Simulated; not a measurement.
# Pr4Cu4Te8, a composed functional: a self-consistent calculation at fixed positions

Program: an electronic-structure code (development build), plane waves with its own PAW datasets. The cell is a known structure type with other elements put in, then strained and with its atoms displaced. It was generated, and needn't be a real material.

## Input

Lengths are in Å, energies in eV and positions fractional. Keys for the starting density, mixing and convergence are left out.

```yaml
crystal:
  lattice:
    - [7.056325, 0.001266, 0.000584]
    - [0.001395, 7.77304, 0.001121]
    - [-1.115567, 0.000853, 7.310216]
  atoms:
    - { symbol: Pr, position: [0.794086, 0.090246, 0.185918] }
    - { symbol: Pr, position: [0.226635, 0.574698, 0.276181] }
    - { symbol: Pr, position: [0.186242, 0.959974, 0.805499] }
    - { symbol: Pr, position: [0.8305, 0.451388, 0.657374] }
    - { symbol: Cu, position: [0.459983, 0.177009, 0.460733] }
    - { symbol: Cu, position: [0.561572, 0.685526, 0.084661] }
    - { symbol: Cu, position: [0.569423, 0.891617, 0.575091] }
    - { symbol: Cu, position: [0.437412, 0.341434, 0.928868] }
    - { symbol: Te, position: [0.429966, 0.602619, 0.728942] }
    - { symbol: Te, position: [0.544264, 0.087617, 0.770912] }
    - { symbol: Te, position: [0.627951, 0.373247, 0.257685] }
    - { symbol: Te, position: [0.438591, 0.866784, 0.253336] }
    - { symbol: Te, position: [0.113296, 0.22909, 0.538792] }
    - { symbol: Te, position: [0.960944, 0.690034, 0.016345] }
    - { symbol: Te, position: [0.894236, 0.758441, 0.485611] }
    - { symbol: Te, position: [0.092445, 0.22904, 0.032895] }
kpoints:
  mp_grid: { grid: [3, 3, 3], shift: [0.5, 0.5, 0.0] }
magnetization:
  spin_polarized: false
scf:
  occupations: { method: gaussian, width: 0.0312 }
  lower_state_search: "off"
hamiltonian:
  pseudopotentials: { kind: paw }
  xc: { exchange: { rpw86: 0.89, rpbe: 0.11 }, correlation: pbe }
basis:
  ecutwfc: 420
```

## Result

- Free energy: -110771.8320 eV per cell, -6923.2395 eV per atom (its zero depends on the PAW datasets)
- Energy extrapolated to zero smearing: -110771.8068 eV per cell
- Valence electrons: 256
- k-points at the start of the run: 14
- Spin: not polarised

Electrons near each atom are the smooth valence density's integral over a sphere (radii in Å: Pr 1.40, Cu 1.40, Te 1.40). The spheres may overlap, only waves up to 11 Å⁻¹ are summed, and the values aren't ionic charges.

| Atom | Electrons |
|---|---|
| Pr 1 | 10.65 |
| Pr 2 | 10.63 |
| Pr 3 | 10.59 |
| Pr 4 | 10.51 |
| Cu 5 | 18.74 |
| Cu 6 | 18.83 |
| Cu 7 | 19.09 |
| Cu 8 | 18.64 |
| Te 9 | 14.25 |
| Te 10 | 14.67 |
| Te 11 | 14.45 |
| Te 12 | 14.59 |
| Te 13 | 14.34 |
| Te 14 | 14.34 |
| Te 15 | 14.31 |
| Te 16 | 14.35 |

Long-wave Fourier components of the smooth valence density, as its integral over the cell times exp(-iG·r), in electrons:

| h k l | d, Å | Re | Im |
|---|---|---|---|
| 0 1 0 | 7.773 | 4.32 | -4.15 |
| 0 0 1 | 7.310 | -2.42 | -1.49 |
| 1 0 0 | 6.976 | -54.7 | 0.05 |
| 1 0 -1 | 5.476 | -4.85 | -4.62 |
| 0 1 1 | 5.326 | -15.7 | 10.2 |
| 0 1 -1 | 5.324 | -30.9 | -4.39 |
| 1 1 0 | 5.193 | -26.0 | 0.25 |
| 1 -1 0 | 5.191 | 8.35 | -1.70 |
| 1 0 1 | 4.705 | 15.4 | -11.0 |
| 1 1 -1 | 4.477 | 30.8 | 8.07 |
| 1 -1 -1 | 4.476 | 13.4 | -2.75 |
| 1 1 1 | 4.026 | 28.5 | -15.9 |
| 1 -1 1 | 4.024 | 31.3 | 8.87 |
| 0 2 0 | 3.886 | -38.6 | -10.2 |

This state isn't known to be the ground state.
